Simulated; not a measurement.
# S2O8H4, r2SCAN: a self-consistent calculation at fixed positions

Program: an electronic-structure code (development build), plane waves with its own PAW datasets. The cell is strained, with displaced atoms. It was generated, and needn't be a real material.

## Input

Lengths are in Å, energies in eV and positions fractional. Keys for the starting density, mixing and convergence are left out.

```yaml
crystal:
  lattice:
    - [-0.033776, 4.671077, -0.002972]
    - [4.126479, -2.364959, 0.020834]
    - [-1.026566, 2.347543, -8.061559]
  atoms:
    - { symbol: S, position: [0.076703, 0.756014, 0.750314] }
    - { symbol: S, position: [0.91053, 0.244122, 0.238701] }
    - { symbol: O, position: [0.760673, 0.501929, 0.826363] }
    - { symbol: O, position: [0.078091, 0.993781, 0.677405] }
    - { symbol: O, position: [0.225329, 0.495471, 0.185373] }
    - { symbol: O, position: [0.921215, 0.008673, 0.325069] }
    - { symbol: O, position: [0.277301, 0.884369, 0.88651] }
    - { symbol: O, position: [0.287454, 0.627715, 0.612048] }
    - { symbol: O, position: [0.72882, 0.109553, 0.104763] }
    - { symbol: O, position: [0.72716, 0.398588, 0.384305] }
    - { symbol: H, position: [0.460847, 0.108746, 0.873119] }
    - { symbol: H, position: [0.234716, 0.392687, 0.634506] }
    - { symbol: H, position: [0.524238, 0.877868, 0.125603] }
    - { symbol: H, position: [0.789647, 0.601519, 0.356191] }
kpoints:
  mp_grid: { grid: [5, 5, 3], shift: [0.5, 0.5, 0.5] }
magnetization:
  spin_polarized: false
scf:
  occupations: { method: fermi_dirac, width: 0.0504 }
  lower_state_search: "off"
hamiltonian:
  pseudopotentials: { kind: paw }
  xc: r2scan
basis:
  ecutwfc: 500
```

## Result

- Free energy: -6418.6537 eV per cell, -458.4753 eV per atom (its zero depends on the PAW datasets)
- Energy extrapolated to zero smearing: -6418.6537 eV per cell
- Valence electrons: 64
- k-points at the start of the run: 38
- Spin: not polarised

Electrons near each atom are the smooth valence density's integral over a sphere (radii in Å: S 1.32, O 0.95, H 0.66). The spheres may overlap, only waves up to 11 Å⁻¹ are summed, and the values aren't ionic charges.

| Atom | Electrons |
|---|---|
| S 1 | 10.29 |
| S 2 | 10.45 |
| O 3 | 5.97 |
| O 4 | 6.02 |
| O 5 | 6.09 |
| O 6 | 5.88 |
| O 7 | 6.11 |
| O 8 | 6.01 |
| O 9 | 6.14 |
| O 10 | 6.11 |
| H 11 | 0.99 |
| H 12 | 0.79 |
| H 13 | 0.82 |
| H 14 | 1.15 |

Long-wave Fourier components of the smooth valence density, as its integral over the cell times exp(-iG·r), in electrons:

| h k l | d, Å | Re | Im |
|---|---|---|---|
| 0 0 1 | 8.055 | 0.38 | -0.03 |
| 0 1 0 | 4.075 | 0.23 | 0.66 |
| 0 0 2 | 4.028 | -16.0 | 0.39 |
| 1 -1 1 | 4.016 | 10.7 | 0.32 |
| 1 0 0 | 3.967 | 11.4 | 0.34 |
| 1 -1 0 | 3.893 | -7.99 | -0.03 |
| 1 0 1 | 3.851 | 8.08 | -0.22 |
| 0 1 -1 | 3.841 | 18.2 | -1.44 |
| 0 1 1 | 3.461 | -9.55 | 0.16 |
| 1 -1 2 | 3.355 | 15.5 | 0.53 |
| 1 0 -1 | 3.324 | -14.6 | 1.29 |
| 1 -1 -1 | 3.150 | -21.7 | 0.01 |
| 1 0 2 | 3.129 | -21.3 | 0.41 |
| 0 1 -2 | 3.069 | 0.62 | 0.86 |

This state isn't known to be the ground state.
